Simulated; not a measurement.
# Hf2Cd4, PBE: a self-consistent calculation at fixed positions

Program: an electronic-structure code (development build), plane waves with its own PAW datasets. The cell is a known structure type with other elements put in, at an estimated volume. It was generated, and needn't be a real material.

## Input

Lengths are in Å, energies in eV and positions fractional. Keys for the starting density, mixing and convergence are left out.

```yaml
crystal:
  lattice:
    - [0.0, 4.122728, 4.122728]
    - [4.122728, 0.0, 4.122728]
    - [4.122728, 4.122728, 0.0]
  atoms:
    - { symbol: Hf, position: [0.0, 0.0, 0.0] }
    - { symbol: Hf, position: [0.25, 0.25, 0.25] }
    - { symbol: Cd, position: [0.625, 0.625, 0.625] }
    - { symbol: Cd, position: [0.125, 0.625, 0.625] }
    - { symbol: Cd, position: [0.625, 0.625, 0.125] }
    - { symbol: Cd, position: [0.625, 0.125, 0.625] }
kpoints:
  mp_grid: { grid: [4, 4, 4], shift: [0.0, 0.0, 0.0] }
magnetization:
  spin_polarized: false
scf:
  occupations: { method: methfessel_paxton, width: 0.0461 }
  lower_state_search: "off"
hamiltonian:
  pseudopotentials: { kind: paw }
  xc: pbe
basis:
  ecutwfc: 420
```

## Result

- Free energy: -64459.4927 eV per cell, -10743.2488 eV per atom (its zero depends on the PAW datasets)
- Energy extrapolated to zero smearing: -64459.4927 eV per cell
- Valence electrons: 132
- k-points at the start of the run: 8
- Spin: not polarised

Electrons near each atom are the smooth valence density's integral over a sphere (radii in Å: Hf 1.40, Cd 1.40). The spheres may overlap, only waves up to 11 Å⁻¹ are summed, and the values aren't ionic charges.

| Atom | Electrons |
|---|---|
| Hf 1 | 23.59 |
| Hf 2 | 23.59 |
| Cd 3 | 18.81 |
| Cd 4 | 18.81 |
| Cd 5 | 18.81 |
| Cd 6 | 18.81 |

Long-wave Fourier components of the smooth valence density, as its integral over the cell times exp(-iG·r), in electrons:

| h k l | d, Å | Re | Im |
|---|---|---|---|
| 0 0 1 | 4.761 | -2.14 | 2.14 |
| 0 1 0 | 4.761 | -2.14 | 2.14 |
| 1 0 0 | 4.761 | -2.14 | 2.14 |
| 1 1 1 | 4.761 | -2.14 | -2.14 |
| 0 1 -1 | 2.915 | 33.7 | 0.00 |
| 1 0 -1 | 2.915 | 33.7 | 0.00 |
| 1 1 2 | 2.915 | 33.7 | 0.00 |
| 1 2 1 | 2.915 | 33.7 | 0.00 |
| 1 -1 0 | 2.915 | 33.7 | 0.00 |
| 2 1 1 | 2.915 | 33.7 | 0.00 |
| 0 1 2 | 2.486 | 31.4 | 31.4 |
| 0 2 1 | 2.486 | 31.4 | 31.4 |
| 1 0 2 | 2.486 | 31.4 | 31.4 |
| 1 2 2 | 2.486 | 31.4 | -31.4 |

This state isn't known to be the ground state.
